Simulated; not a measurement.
# Nd3AuIn3Ge2, a composed functional: a self-consistent calculation at fixed positions

Program: an electronic-structure code (development build), plane waves with its own PAW datasets. The cell is a known structure type with other elements put in, then strained and with its atoms displaced. It was generated, and needn't be a real material.

## Input

Lengths are in Å, energies in eV and positions fractional. Keys for the starting density, mixing and convergence are left out.

```yaml
crystal:
  lattice:
    - [7.474418, 0.200574, 0.068715]
    - [-3.563507, 6.282157, -0.036743]
    - [0.041528, -0.001664, 4.377497]
  atoms:
    - { symbol: Nd, position: [0.417244, 0.999934, 0.528956] }
    - { symbol: Nd, position: [0.593875, 0.582774, 0.487891] }
    - { symbol: Nd, position: [0.001813, 0.423278, 0.502269] }
    - { symbol: Au, position: [0.994762, 0.989108, 0.515512] }
    - { symbol: In, position: [0.743805, 0.976141, 0.988703] }
    - { symbol: In, position: [0.268311, 0.231394, 0.0085] }
    - { symbol: In, position: [0.018989, 0.759479, 0.985937] }
    - { symbol: Ge, position: [0.338335, 0.663517, 0.003647] }
    - { symbol: Ge, position: [0.643654, 0.310713, 0.99075] }
kpoints:
  mp_grid: { grid: [3, 3, 4], shift: [0.0, 0.0, 0.0] }
magnetization:
  spin_polarized: false
scf:
  occupations: { method: fermi_dirac }
  lower_state_search: "off"
hamiltonian:
  pseudopotentials: { kind: paw }
  xc: { exchange: slater, correlation: lda }
basis:
  ecutwfc: 420
```

## Result

- Free energy: -59101.3197 eV per cell, -6566.8133 eV per atom (its zero depends on the PAW datasets)
- Energy extrapolated to zero smearing: -59100.3698 eV per cell
- Valence electrons: 128
- k-points at the start of the run: 19
- Spin: not polarised

Electrons near each atom are the smooth valence density's integral over a sphere (radii in Å: Nd 1.40, Au 1.40, In 1.40, Ge 1.40). The spheres may overlap, only waves up to 11 Å⁻¹ are summed, and the values aren't ionic charges.

| Atom | Electrons |
|---|---|
| Nd 1 | 11.62 |
| Nd 2 | 11.59 |
| Nd 3 | 11.54 |
| Au 4 | 17.99 |
| In 5 | 11.58 |
| In 6 | 11.62 |
| In 7 | 11.63 |
| Ge 8 | 13.02 |
| Ge 9 | 13.08 |

Long-wave Fourier components of the smooth valence density, as its integral over the cell times exp(-iG·r), in electrons:

| h k l | d, Å | Re | Im |
|---|---|---|---|
| 1 0 0 | 6.600 | 3.76 | -1.01 |
| 0 1 0 | 6.375 | 10.1 | 2.38 |
| 1 -1 0 | 6.296 | 7.71 | -4.04 |
| 0 0 1 | 4.377 | 9.34 | 4.04 |
| 1 1 0 | 3.783 | 15.1 | 6.61 |
| 2 -1 0 | 3.733 | 12.3 | 0.37 |
| 1 0 1 | 3.674 | -13.6 | -1.39 |
| 1 -1 1 | 3.622 | -7.25 | -1.96 |
| 1 0 -1 | 3.621 | -12.2 | -3.78 |
| 0 1 -1 | 3.611 | -6.31 | -4.32 |
| 1 -2 0 | 3.611 | 21.6 | -1.12 |
| 0 1 1 | 3.606 | -6.85 | 3.12 |
| 1 -1 -1 | 3.566 | -10.2 | 0.67 |
| 2 0 0 | 3.300 | 11.3 | -1.28 |

This state isn't known to be the ground state.
